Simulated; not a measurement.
# SmS2Rb, r2SCAN: a self-consistent calculation at fixed positions

Program: an electronic-structure code (development build), plane waves with its own PAW datasets. The cell is strained, with displaced atoms. It was generated, and needn't be a real material.

## Input

Lengths are in Å, energies in eV and positions fractional. Keys for the starting density, mixing and convergence are left out.

```yaml
crystal:
  lattice:
    - [1.994819, 3.577077, -0.024489]
    - [-2.08143, 3.627082, -0.067312]
    - [0.107702, -2.498954, 7.658527]
  atoms:
    - { symbol: Sm, position: [0.446846, 0.547431, 0.496241] }
    - { symbol: S, position: [0.213937, 0.207886, 0.692057] }
    - { symbol: S, position: [0.756266, 0.776748, 0.30028] }
    - { symbol: Rb, position: [0.032144, 0.982445, 0.994867] }
kpoints:
  mp_grid: { grid: [5, 5, 3], shift: [0.0, 0.0, 0.0] }
magnetization:
  spin_polarized: false
scf:
  occupations: { method: gaussian, width: 0.0425 }
  lower_state_search: standard
hamiltonian:
  pseudopotentials: { kind: paw }
  xc: r2scan
basis:
  ecutwfc: 500
```

## Result

- Free energy: -13350.4953 eV per cell, -3337.6238 eV per atom (its zero depends on the PAW datasets)
- Energy extrapolated to zero smearing: -13350.4912 eV per cell
- Valence electrons: 37
- k-points at the start of the run: 38
- Spin: not polarised

Electrons near each atom are the smooth valence density's integral over a sphere (radii in Å: Sm 1.40, S 1.32, Rb 1.40). The spheres may overlap, only waves up to 11 Å⁻¹ are summed, and the values aren't ionic charges.

| Atom | Electrons |
|---|---|
| Sm 1 | 13.66 |
| S 2 | 5.41 |
| S 3 | 5.39 |
| Rb 4 | 7.49 |

Long-wave Fourier components of the smooth valence density, as its integral over the cell times exp(-iG·r), in electrons:

| h k l | d, Å | Re | Im |
|---|---|---|---|
| 0 0 1 | 7.625 | -10.0 | -0.18 |
| 0 0 2 | 3.812 | 9.94 | 0.56 |
| 1 1 -1 | 3.571 | -5.02 | -0.76 |
| 0 1 0 | 3.524 | -2.94 | 3.54 |
| 1 0 0 | 3.473 | -3.45 | -4.12 |
| 0 1 -1 | 3.449 | 7.48 | -2.89 |
| 1 1 0 | 3.410 | 8.37 | -0.98 |
| 1 0 -1 | 3.351 | 7.41 | 1.39 |
| 1 1 -2 | 3.082 | 18.5 | -0.26 |
| 1 0 1 | 2.999 | 17.0 | 2.87 |
| 0 1 1 | 2.996 | 17.0 | -1.39 |
| 0 1 -2 | 2.864 | -1.63 | 3.01 |
| 1 1 1 | 2.795 | -1.30 | -0.20 |
| 1 0 -2 | 2.778 | -1.62 | -3.17 |

This state isn't known to be the ground state.
